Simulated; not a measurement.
# Cr, HSE06: a self-consistent calculation at fixed positions

Program: an electronic-structure code (development build), plane waves with its own PAW datasets. The cell is a known structure type with other elements put in, then strained and with its atoms displaced. It was generated, and needn't be a real material.

## Input

Lengths are in Å, energies in eV and positions fractional. Keys for the starting density, mixing and convergence are left out.

```yaml
crystal:
  lattice:
    - [-0.009772, 1.910598, 1.946858]
    - [1.871664, 0.047663, 1.889423]
    - [1.859299, 1.840798, 0.060027]
  atoms:
    - { symbol: Cr, position: [0.005797, 0.926295, 0.078458] }
kpoints:
  mp_grid: { grid: [5, 5, 5], shift: [0, 0, 0] }
magnetization:
  spin_polarized: false
scf:
  occupations: { method: fermi_dirac, width: 0.1026 }
hamiltonian:
  pseudopotentials: { kind: paw }
  xc: hse06
basis:
  ecutwfc: 420
```

## Result

The hybrid ran on the mesh above. Its free energy and density were then corrected to a 8×8×8 mesh, by adding the change that a PBE run showed between the two meshes.

- Free energy: -3374.9720 eV per cell, -3374.9720 eV per atom (its zero depends on the PAW datasets)
- Valence electrons: 14
- k-points at the start of the run: 63
- Spin: not polarised

Electrons near each atom are the smooth valence density's integral over a sphere (radii in Å: Cr 1.40). The spheres may overlap, only waves up to 11 Å⁻¹ are summed, and the values aren't ionic charges.

| Atom | Electrons |
|---|---|
| Cr 1 | 13.61 |

Long-wave Fourier components of the smooth valence density, as its integral over the cell times exp(-iG·r), in electrons:

| h k l | d, Å | Re | Im |
|---|---|---|---|
| 1 0 0 | 2.212 | 7.23 | -0.26 |
| 1 1 1 | 2.196 | 7.16 | -0.47 |
| 0 1 0 | 2.123 | 6.17 | 3.08 |
| 0 0 1 | 2.104 | 6.02 | -3.24 |
| 1 1 0 | 1.885 | 5.50 | 2.50 |
| 0 1 1 | 1.870 | 6.01 | -0.18 |
| 1 0 1 | 1.849 | 5.09 | -2.98 |
| 2 1 1 | 1.364 | 3.70 | -0.38 |
| 1 2 1 | 1.329 | 3.29 | 1.38 |
| 1 0 -1 | 1.327 | 3.20 | 1.57 |
| 1 -1 0 | 1.323 | 3.12 | -1.70 |
| 1 1 2 | 1.307 | 2.95 | -1.84 |
| 0 1 -1 | 1.280 | 1.98 | 2.81 |
| 2 1 0 | 1.155 | 2.31 | 0.95 |

A later search on this cell and these settings reached a state 11 meV per atom lower, so the state above isn't the ground state.
